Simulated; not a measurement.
# FeRu3B2, PBE: a self-consistent calculation at fixed positions

Program: an electronic-structure code (development build), plane waves with its own PAW datasets. The cell is a known structure type with other elements put in, then strained and with its atoms displaced. It was generated, and needn't be a real material.

## Input

Lengths are in Å, energies in eV and positions fractional. Keys for the starting density, mixing and convergence are left out.

```yaml
crystal:
  lattice:
    - [5.167163, -0.091921, -0.036573]
    - [-2.663188, 4.59732, 0.020322]
    - [-0.019769, 0.00127, 2.810588]
  atoms:
    - { symbol: Fe, position: [0.983839, 0.98488, 0.993259] }
    - { symbol: Ru, position: [0.515207, 0.006289, 0.506287] }
    - { symbol: Ru, position: [0.481654, 0.502117, 0.498632] }
    - { symbol: Ru, position: [0.011693, 0.484626, 0.514101] }
    - { symbol: B, position: [0.340115, 0.668106, 0.996821] }
    - { symbol: B, position: [0.66435, 0.329739, 0.012122] }
kpoints:
  mp_grid: { grid: [4, 4, 6], shift: [0.5, 0.5, 0.5] }
magnetization:
  spin_polarized: false
scf:
  occupations: { method: gaussian, width: 0.1931 }
  lower_state_search: "off"
hamiltonian:
  pseudopotentials: { kind: paw }
  xc: pbe
basis:
  ecutwfc: 420
```

## Result

- Free energy: -22425.3824 eV per cell, -3737.5637 eV per atom (its zero depends on the PAW datasets)
- Energy extrapolated to zero smearing: -22425.3096 eV per cell
- Valence electrons: 70
- k-points at the start of the run: 48
- Spin: not polarised

Electrons near each atom are the smooth valence density's integral over a sphere (radii in Å: Fe 1.40, Ru 1.40, B 1.15). The spheres may overlap, only waves up to 11 Å⁻¹ are summed, and the values aren't ionic charges.

| Atom | Electrons |
|---|---|
| Fe 1 | 15.29 |
| Ru 2 | 15.93 |
| Ru 3 | 15.97 |
| Ru 4 | 16.03 |
| B 5 | 3.93 |
| B 6 | 3.60 |

Long-wave Fourier components of the smooth valence density, as its integral over the cell times exp(-iG·r), in electrons:

| h k l | d, Å | Re | Im |
|---|---|---|---|
| 1 -1 0 | 4.561 | -1.03 | 4.64 |
| 0 1 0 | 4.549 | -1.11 | -0.26 |
| 1 0 0 | 4.425 | -1.14 | 0.23 |
| 0 0 1 | 2.810 | -13.6 | 1.49 |
| 1 -2 0 | 2.656 | 4.04 | -4.36 |
| 2 -1 0 | 2.582 | 4.56 | -0.21 |
| 1 1 0 | 2.576 | 4.06 | 3.81 |
| 1 -1 -1 | 2.406 | 16.6 | -2.00 |
| 0 1 1 | 2.392 | 16.2 | 1.99 |
| 0 1 -1 | 2.390 | 16.3 | 1.72 |
| 1 0 -1 | 2.385 | 16.1 | 0.81 |
| 1 -1 1 | 2.379 | 16.0 | -3.12 |
| 1 0 1 | 2.360 | 16.1 | 2.53 |
| 2 -2 0 | 2.280 | 29.1 | -1.14 |

This state isn't known to be the ground state.
